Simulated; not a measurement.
# Li3YSbBi, PBE: a self-consistent calculation at fixed positions

Program: an electronic-structure code (development build), plane waves with its own PAW datasets. The cell is a crystal's, with a point defect. It was generated, and needn't be a real material.

## Input

Lengths are in Å, energies in eV and positions fractional. Keys for the starting density, mixing and convergence are left out.

```yaml
crystal:
  lattice:
    - [2.299268, 4.027552, 0.003753]
    - [-2.371554, 4.069287, 0.027663]
    - [-0.038212, 0.028987, 7.622156]
  atoms:
    - { symbol: Li, position: [0.292672, 0.327897, 0.642355] }
    - { symbol: Li, position: [0.710349, 0.615829, 0.339431] }
    - { symbol: Li, position: [0.99758, 0.987585, 0.49288] }
    - { symbol: "Y", position: [0.011717, 0.979821, 0.019337] }
    - { symbol: Sb, position: [0.323946, 0.337336, 0.261262] }
    - { symbol: Bi, position: [0.682415, 0.652274, 0.739494] }
kpoints:
  mp_grid: { grid: [5, 5, 3], shift: [0.5, 0.0, 0.0] }
magnetization:
  spin_polarized: false
scf:
  occupations: { method: gaussian, width: 0.018 }
  lower_state_search: "off"
hamiltonian:
  pseudopotentials: { kind: paw }
  xc: pbe
basis:
  ecutwfc: 420
```

## Result

- Free energy: -23347.9302 eV per cell, -3891.3217 eV per atom (its zero depends on the PAW datasets)
- Energy extrapolated to zero smearing: -23347.9302 eV per cell
- Valence electrons: 50
- k-points at the start of the run: 38
- Spin: not polarised

Electrons near each atom are the smooth valence density's integral over a sphere (radii in Å: Li 1.40, Y 1.40, Sb 1.40, Bi 1.40). The spheres may overlap, only waves up to 11 Å⁻¹ are summed, and the values aren't ionic charges.

| Atom | Electrons |
|---|---|
| Li 1 | 2.77 |
| Li 2 | 2.77 |
| Li 3 | 2.48 |
| Y 4 | 8.67 |
| Sb 5 | 13.22 |
| Bi 6 | 12.98 |

Long-wave Fourier components of the smooth valence density, as its integral over the cell times exp(-iG·r), in electrons:

| h k l | d, Å | Re | Im |
|---|---|---|---|
| 0 0 1 | 7.622 | 1.76 | -1.62 |
| 0 1 0 | 4.077 | -5.49 | -0.36 |
| 1 1 0 | 4.048 | -4.72 | 0.56 |
| 1 0 0 | 4.014 | -1.33 | -0.89 |
| 0 0 2 | 3.811 | -13.4 | -1.35 |
| 0 1 1 | 3.614 | -7.57 | 0.74 |
| 1 1 1 | 3.586 | 20.5 | -0.43 |
| 0 1 -1 | 3.576 | 19.9 | 1.51 |
| 1 1 -1 | 3.564 | -7.90 | 0.73 |
| 1 0 -1 | 3.559 | 19.7 | -0.09 |
| 1 0 1 | 3.545 | -9.16 | -0.37 |
| 0 1 2 | 2.802 | 14.9 | 0.28 |
| 1 1 2 | 2.785 | 15.8 | -0.60 |
| 1 0 -2 | 2.771 | 14.5 | 1.23 |

This state isn't known to be the ground state.
